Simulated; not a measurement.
# Ba2Ge2Ag2, RPBE: a self-consistent calculation at fixed positions

Program: an electronic-structure code (development build), plane waves with its own PAW datasets. The cell is disordered. It was generated, and needn't be a real material.

## Input

Lengths are in Å, energies in eV and positions fractional. Keys for the starting density, mixing and convergence are left out.

```yaml
crystal:
  lattice:
    - [5.689345, 0.165737, 0.069018]
    - [-0.805179, 5.599085, -0.137427]
    - [-0.84894, 0.640625, 5.154091]
  atoms:
    - { symbol: Ba, position: [0.525706, 0.541932, 0.544318] }
    - { symbol: Ba, position: [0.81203, 0.103542, 0.293013] }
    - { symbol: Ge, position: [0.288985, 0.96479, 0.215553] }
    - { symbol: Ge, position: [0.004982, 0.618534, 0.327076] }
    - { symbol: Ag, position: [0.077347, 0.312082, 0.81376] }
    - { symbol: Ag, position: [0.154741, 0.836227, 0.749167] }
kpoints:
  mp_grid: { grid: [3, 3, 4], shift: [0.0, 0.0, 0.0] }
magnetization:
  spin_polarized: false
scf:
  occupations: { method: cold, width: 0.0392 }
  lower_state_search: "off"
hamiltonian:
  pseudopotentials: { kind: paw }
  xc: rpbe
basis:
  ecutwfc: 420
```

## Result

- Free energy: -35716.3951 eV per cell, -5952.7325 eV per atom (its zero depends on the PAW datasets)
- Energy extrapolated to zero smearing: -35716.3958 eV per cell
- Valence electrons: 86
- k-points at the start of the run: 19
- Spin: not polarised

Electrons near each atom are the smooth valence density's integral over a sphere (radii in Å: Ba 1.40, Ge 1.40, Ag 1.40). The spheres may overlap, only waves up to 11 Å⁻¹ are summed, and the values aren't ionic charges.

| Atom | Electrons |
|---|---|
| Ba 1 | 7.48 |
| Ba 2 | 7.54 |
| Ge 3 | 13.02 |
| Ge 4 | 13.06 |
| Ag 5 | 18.03 |
| Ag 6 | 18.12 |

Long-wave Fourier components of the smooth valence density, as its integral over the cell times exp(-iG·r), in electrons:

| h k l | d, Å | Re | Im |
|---|---|---|---|
| 1 0 0 | 5.604 | 29.5 | -26.5 |
| 0 1 0 | 5.591 | 4.07 | 7.60 |
| 0 0 1 | 5.178 | -4.94 | 4.05 |
| 1 -1 0 | 4.168 | -14.6 | -10.3 |
| 1 0 -1 | 4.086 | -8.75 | -17.1 |
| 0 1 1 | 4.014 | 13.3 | -15.2 |
| 1 1 0 | 3.777 | 3.68 | -11.4 |
| 0 1 -1 | 3.615 | 1.44 | -2.78 |
| 1 0 1 | 3.572 | 14.4 | 3.35 |
| 1 -1 -1 | 3.571 | 10.6 | -4.27 |
| 1 1 -1 | 3.080 | -10.2 | -15.8 |
| 1 1 1 | 3.024 | 0.83 | 0.63 |
| 1 -1 1 | 2.997 | -11.0 | 13.3 |
| 2 0 0 | 2.802 | 4.18 | -15.9 |

This state isn't known to be the ground state.
